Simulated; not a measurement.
# Au2Si2Pr, PBE: a self-consistent calculation at fixed positions

Program: an electronic-structure code (development build), plane waves with its own PAW datasets. The cell is a known structure type with other elements put in, then strained and with its atoms displaced. It was generated, and needn't be a real material.

## Input

Lengths are in Å, energies in eV and positions fractional. Keys for the starting density, mixing and convergence are left out.

```yaml
crystal:
  lattice:
    - [0.004479, 4.305959, 0.045305]
    - [4.433872, 0.004479, -0.011299]
    - [2.2324, 2.10219, -5.152266]
  atoms:
    - { symbol: Au, position: [0.779911, 0.25625, 0.485711], spin: 0.0 }
    - { symbol: Au, position: [0.253393, 0.749355, 0.494225], spin: 0.0 }
    - { symbol: Si, position: [0.354852, 0.373284, 0.243726], spin: 0.0 }
    - { symbol: Si, position: [0.606362, 0.618404, 0.74896], spin: 0.0 }
    - { symbol: Pr, position: [0.015725, 0.039772, 0.981596], spin: 2.0 }
kpoints:
  mp_grid: { grid: [5, 5, 4], shift: [0.0, 0.0, 0.0] }
magnetization:
  spin_polarized: true
  magnetic_field: 399.89
scf:
  occupations: { method: fermi_dirac }
hamiltonian:
  pseudopotentials: { kind: paw }
  xc: pbe
basis:
  ecutwfc: 420
```

## Result

- Free energy: -34507.6732 eV per cell, -6901.5346 eV per atom (its zero depends on the PAW datasets)
- Energy extrapolated to zero smearing: -34507.5754 eV per cell
- Valence electrons: 59
- k-points at the start of the run: 51
- Spin: collinear
- Total spin moment of the cell: about 2.3 μB

Electrons near each atom are the smooth valence density's integral over a sphere (radii in Å: Au 1.40, Si 1.40, Pr 1.40). The spheres may overlap, only waves up to 11 Å⁻¹ are summed, and the values aren't ionic charges. The spin moments are the program's own, from other spheres that don't overlap.

| Atom | Electrons | Spin moment, μB |
|---|---|---|
| Au 1 | 18.06 | 0.00 |
| Au 2 | 18.05 | 0.00 |
| Si 3 | 3.55 | -0.01 |
| Si 4 | 3.47 | -0.01 |
| Pr 5 | 10.40 | 2.17 |

Long-wave Fourier components of the smooth valence density, as its integral over the cell times exp(-iG·r), in electrons:

| h k l | d, Å | Re | Im |
|---|---|---|---|
| 0 0 1 | 5.168 | -22.3 | -0.91 |
| 0 1 1 | 4.082 | 4.86 | -1.24 |
| 0 1 0 | 4.067 | 4.14 | -2.05 |
| 1 0 0 | 4.004 | 7.39 | -1.37 |
| 1 0 1 | 3.945 | 3.34 | -0.21 |
| 1 1 1 | 3.092 | -16.0 | 0.50 |
| 1 -1 0 | 3.085 | -15.9 | 3.21 |
| 0 1 2 | 2.728 | 6.58 | 0.06 |
| 1 0 -1 | 2.718 | 3.41 | -0.54 |
| 0 1 -1 | 2.714 | 6.52 | -1.81 |
| 1 -1 -1 | 2.671 | 25.2 | -2.97 |
| 1 1 0 | 2.667 | 25.0 | -4.14 |
| 1 0 2 | 2.663 | 6.11 | 0.77 |
| 1 1 2 | 2.640 | 25.2 | -0.47 |

This state isn't known to be the ground state. An open f shell has many self-consistent states, and a run often ends in a higher one.
